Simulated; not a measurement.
# Rb4Li4Al2, PBE: a self-consistent calculation at fixed positions

Program: an electronic-structure code (development build), plane waves with its own PAW datasets. The cell is a known structure type with other elements put in, at an estimated volume. It was generated, and needn't be a real material.

## Input

Lengths are in Å, energies in eV and positions fractional. Keys for the starting density, mixing and convergence are left out.

```yaml
crystal:
  lattice:
    - [0.0, 0.0, 6.187302]
    - [6.919539, 0.0, 0.0]
    - [3.459769, 6.452244, -3.093651]
  atoms:
    - { symbol: Rb, position: [0.14753, 0.19177, 0.29506] }
    - { symbol: Rb, position: [0.85247, 0.80823, 0.70494] }
    - { symbol: Rb, position: [0.35247, 0.48683, 0.70494] }
    - { symbol: Rb, position: [0.64753, 0.51317, 0.29506] }
    - { symbol: Li, position: [0.89752, 0.29268, 0.79504] }
    - { symbol: Li, position: [0.10248, 0.70732, 0.20496] }
    - { symbol: Li, position: [0.60248, 0.08772, 0.20496] }
    - { symbol: Li, position: [0.39752, 0.91228, 0.79504] }
    - { symbol: Al, position: [0.25, 0.0, 0.0] }
    - { symbol: Al, position: [0.75, 0.0, 0.0] }
kpoints:
  mp_grid: { grid: [3, 3, 3], shift: [0.0, 0.0, 0.0] }
magnetization:
  spin_polarized: false
scf:
  occupations: { method: methfessel_paxton, width: 0.0129 }
  lower_state_search: "off"
hamiltonian:
  pseudopotentials: { kind: paw }
  xc: pbe
basis:
  ecutwfc: 420
```

## Result

- Free energy: -14957.4869 eV per cell, -1495.7487 eV per atom (its zero depends on the PAW datasets)
- Energy extrapolated to zero smearing: -14957.4869 eV per cell
- Valence electrons: 54
- k-points at the start of the run: 8
- Spin: not polarised

Electrons near each atom are the smooth valence density's integral over a sphere (radii in Å: Rb 1.40, Li 1.40, Al 1.40). The spheres may overlap, only waves up to 11 Å⁻¹ are summed, and the values aren't ionic charges.

| Atom | Electrons |
|---|---|
| Rb 1 | 7.51 |
| Rb 2 | 7.51 |
| Rb 3 | 7.51 |
| Rb 4 | 7.51 |
| Li 5 | 2.79 |
| Li 6 | 2.79 |
| Li 7 | 2.79 |
| Li 8 | 2.79 |
| Al 9 | 2.06 |
| Al 10 | 2.06 |

Long-wave Fourier components of the smooth valence density, as its integral over the cell times exp(-iG·r), in electrons:

| h k l | d, Å | Re | Im |
|---|---|---|---|
| 0 0 1 | 6.452 | -0.51 | 0.00 |
| 0 1 0 | 6.098 | -1.62 | 0.00 |
| 0 1 1 | 6.098 | -1.62 | 0.00 |
| 1 1 1 | 3.752 | -9.86 | 0.00 |
| 1 1 -1 | 3.752 | 9.86 | 0.00 |
| 1 -1 0 | 3.752 | 9.86 | 0.00 |
| 1 -1 -2 | 3.752 | -9.86 | 0.00 |
| 0 1 2 | 3.653 | 11.0 | 0.00 |
| 0 1 -1 | 3.653 | 11.0 | 0.00 |
| 0 2 1 | 3.460 | -12.4 | 0.00 |
| 0 0 2 | 3.226 | -20.2 | 0.00 |
| 2 0 -1 | 3.094 | 23.2 | 0.00 |
| 0 2 0 | 3.049 | 1.35 | 0.00 |
| 0 2 2 | 3.049 | 1.35 | 0.00 |

This state isn't known to be the ground state.
